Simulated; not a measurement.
# YbTe, PBE with spin-orbit coupling: a self-consistent calculation at fixed positions

Program: an electronic-structure code (development build), plane waves with its own PAW datasets. The cell matches entry 1010893 of the Crystallography Open Database, at 0.994 times its volume per atom.

## Input

Lengths are in Å, energies in eV and positions fractional. Keys for the starting density, mixing and convergence are left out.

```yaml
crystal:
  lattice:
    - [0.0, 3.16308624, 3.16308624]
    - [3.16308624, 0.0, 3.16308624]
    - [3.16308624, 3.16308624, 0.0]
  atoms:
    - { symbol: Yb, position: [0.0, 0.0, 0.0], spin: 1, spin_axis: [0.169, -0.63517, -0.75366] }
    - { symbol: Te, position: [0.5, 0.5, 0.5] }
kpoints:
  mp_grid: { grid: [5, 5, 5], shift: [0.0, 0.0, 0.0] }
magnetization:
  noncollinear: true
  spin_orbit: true
scf:
  occupations: { method: gaussian, width: 0.0454 }
hamiltonian:
  pseudopotentials: { kind: paw_fr }
  xc: pbe
basis:
  ecutwfc: 420
```

## Result

- Free energy: -20796.6208 eV per cell, -10398.3104 eV per atom (its zero depends on the PAW datasets)
- Energy extrapolated to zero smearing: -20796.6192 eV per cell
- Valence electrons: 40
- k-points at the start of the run: 63
- Spin: spinor wavefunctions, with every site's spin moment under 0.01 μB

Electrons near each atom are the smooth valence density's integral over a sphere (radii in Å: Yb 1.40, Te 1.40). The spheres may overlap, only waves up to 11 Å⁻¹ are summed, and the values aren't ionic charges.

| Atom | Electrons |
|---|---|
| Yb 1 | 21.99 |
| Te 2 | 14.26 |

Long-wave Fourier components of the smooth valence density, as its integral over the cell times exp(-iG·r), in electrons:

| h k l | d, Å | Re | Im |
|---|---|---|---|
| 0 0 1 | 3.652 | 7.18 | 0.00 |
| 0 1 0 | 3.652 | 7.18 | 0.00 |
| 1 0 0 | 3.652 | 7.18 | 0.00 |
| 1 1 1 | 3.652 | 7.18 | 0.00 |
| 0 1 1 | 3.163 | 26.8 | 0.00 |
| 1 0 1 | 3.163 | 26.8 | 0.00 |
| 1 1 0 | 3.163 | 26.8 | 0.00 |
| 0 1 -1 | 2.237 | 20.2 | 0.00 |
| 1 0 -1 | 2.237 | 20.2 | 0.00 |
| 1 1 2 | 2.237 | 20.2 | 0.00 |
| 1 2 1 | 2.237 | 20.2 | 0.00 |
| 1 -1 0 | 2.237 | 20.2 | 0.00 |
| 2 1 1 | 2.237 | 20.2 | 0.00 |
| 0 1 2 | 1.907 | 5.83 | 0.00 |

This state isn't known to be the ground state.
